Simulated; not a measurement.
# CrF6Mg, a composed functional: a self-consistent calculation at fixed positions

Program: an electronic-structure code (development build), plane waves with its own PAW datasets. The cell is strained, with displaced atoms. It was generated, and needn't be a real material.

## Input

Lengths are in Å, energies in eV and positions fractional. Keys for the starting density, mixing and convergence are left out.

```yaml
crystal:
  lattice:
    - [5.205927, -0.037869, -0.017285]
    - [-2.635759, 4.51247, 0.010227]
    - [0.006989, -2.994113, 4.514532]
  atoms:
    - { symbol: Cr, position: [0.989918, 0.992311, 0.000113] }
    - { symbol: F, position: [0.229876, 0.878123, 0.762949] }
    - { symbol: F, position: [0.868011, 0.100474, 0.752983] }
    - { symbol: F, position: [0.659659, 0.513862, 0.759164] }
    - { symbol: F, position: [0.742836, 0.09928, 0.233974] }
    - { symbol: F, position: [0.155475, 0.906381, 0.240409] }
    - { symbol: F, position: [0.353148, 0.499327, 0.251155] }
    - { symbol: Mg, position: [0.506712, 0.997776, 0.512294] }
kpoints:
  mp_grid: { grid: [4, 5, 4], shift: [0.5, 0.5, 0.0] }
magnetization:
  spin_polarized: false
scf:
  occupations: { method: fermi_dirac, width: 0.0587 }
  lower_state_search: "off"
hamiltonian:
  pseudopotentials: { kind: paw }
  xc: { exchange: r2scan, correlation: pbe }
basis:
  ecutwfc: 500
```

## Result

- Free energy: -10172.9710 eV per cell, -1271.6214 eV per atom (its zero depends on the PAW datasets)
- Energy extrapolated to zero smearing: -10172.8704 eV per cell
- Valence electrons: 66
- k-points at the start of the run: 40
- Spin: not polarised

Electrons near each atom are the smooth valence density's integral over a sphere (radii in Å: Cr 1.40, F 0.96, Mg 1.40). The spheres may overlap, only waves up to 11 Å⁻¹ are summed, and the values aren't ionic charges.

| Atom | Electrons |
|---|---|
| Cr 1 | 14.18 |
| F 2 | 6.74 |
| F 3 | 6.75 |
| F 4 | 6.75 |
| F 5 | 6.73 |
| F 6 | 6.74 |
| F 7 | 6.74 |
| Mg 8 | 9.63 |

Long-wave Fourier components of the smooth valence density, as its integral over the cell times exp(-iG·r), in electrons:

| h k l | d, Å | Re | Im |
|---|---|---|---|
| 0 0 1 | 4.516 | 4.94 | 0.58 |
| 1 -1 0 | 4.307 | 3.59 | 0.49 |
| 0 1 -1 | 4.264 | 5.19 | 0.60 |
| 1 0 0 | 4.243 | 3.89 | 0.74 |
| 1 -1 1 | 3.757 | 24.3 | -0.60 |
| 0 1 0 | 3.745 | 24.8 | 1.57 |
| 1 0 -1 | 3.744 | 25.3 | -1.03 |
| 1 -1 -1 | 2.721 | 8.71 | -0.80 |
| 0 1 -2 | 2.704 | 9.91 | 2.03 |
| 1 0 1 | 2.694 | 8.91 | 1.77 |
| 1 -2 1 | 2.613 | -0.56 | -1.34 |
| 2 -1 0 | 2.603 | 2.21 | -0.03 |
| 1 1 -1 | 2.580 | 2.95 | 0.29 |
| 1 0 -2 | 2.323 | -0.25 | 0.37 |

This state isn't known to be the ground state.
